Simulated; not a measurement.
# F3Ag3Ca2, PBE with spin-orbit coupling: a self-consistent calculation at fixed positions

Program: an electronic-structure code (development build), plane waves with its own PAW datasets. The cell is a crystal's, with a point defect. It was generated, and needn't be a real material.

## Input

Lengths are in Å, energies in eV and positions fractional. Keys for the starting density, mixing and convergence are left out.

```yaml
crystal:
  lattice:
    - [6.82226, 0.035799, 0.092576]
    - [-3.380128, 5.876421, -0.022647]
    - [0.054849, 0.016174, 4.076221]
  atoms:
    - { symbol: F, position: [0.321007, 0.639205, 0.941946] }
    - { symbol: F, position: [0.674305, 0.320872, 0.958661] }
    - { symbol: Ag, position: [0.22931, 0.992638, 0.00231] }
    - { symbol: Ag, position: [0.748643, 0.721927, 0.983111] }
    - { symbol: Ag, position: [0.018796, 0.271837, 0.033591] }
    - { symbol: Ca, position: [0.38664, 0.421824, 0.5175] }
    - { symbol: Ca, position: [0.009725, 0.59436, 0.467056] }
    - { symbol: F, position: [0.013002, 0.025566, 0.509562] }
kpoints:
  mp_grid: { grid: [3, 3, 5], shift: [0.5, 0.0, 0.5] }
magnetization:
  noncollinear: true
  spin_orbit: true
scf:
  occupations: { method: gaussian, width: 0.0863 }
hamiltonian:
  pseudopotentials: { kind: paw_fr }
  xc: pbe
basis:
  ecutwfc: 420
```

## Result

- Free energy: -28837.8543 eV per cell, -3604.7318 eV per atom (its zero depends on the PAW datasets)
- Energy extrapolated to zero smearing: -28837.8446 eV per cell
- Valence electrons: 98
- k-points at the start of the run: 23
- Spin: spinor wavefunctions, with every site's spin moment under 0.01 μB

Electrons near each atom are the smooth valence density's integral over a sphere (radii in Å: F 0.96, Ag 1.40, Ca 1.40). The spheres may overlap, only waves up to 11 Å⁻¹ are summed, and the values aren't ionic charges.

| Atom | Electrons |
|---|---|
| F 1 | 6.64 |
| F 2 | 6.60 |
| Ag 3 | 17.95 |
| Ag 4 | 17.98 |
| Ag 5 | 18.01 |
| Ca 6 | 8.39 |
| Ca 7 | 8.38 |
| F 8 | 6.62 |

Long-wave Fourier components of the smooth valence density, as its integral over the cell times exp(-iG·r), in electrons:

| h k l | d, Å | Re | Im |
|---|---|---|---|
| 1 0 0 | 5.930 | 21.6 | -8.23 |
| 0 1 0 | 5.894 | -2.82 | -0.58 |
| 1 -1 0 | 5.877 | 18.6 | -3.88 |
| 0 0 1 | 4.075 | 36.9 | 1.71 |
| 1 1 0 | 3.420 | -0.31 | -19.6 |
| 2 -1 0 | 3.410 | -1.51 | 15.4 |
| 1 0 1 | 3.402 | 1.79 | -2.63 |
| 1 -2 0 | 3.389 | -4.21 | -22.9 |
| 1 -1 1 | 3.380 | 3.49 | 0.81 |
| 0 1 1 | 3.364 | 4.54 | -0.86 |
| 0 1 -1 | 3.340 | 11.3 | 1.58 |
| 1 -1 -1 | 3.319 | 0.61 | -2.67 |
| 1 0 -1 | 3.316 | 3.82 | 9.11 |
| 2 0 0 | 2.965 | -7.34 | -2.91 |

This state isn't known to be the ground state.
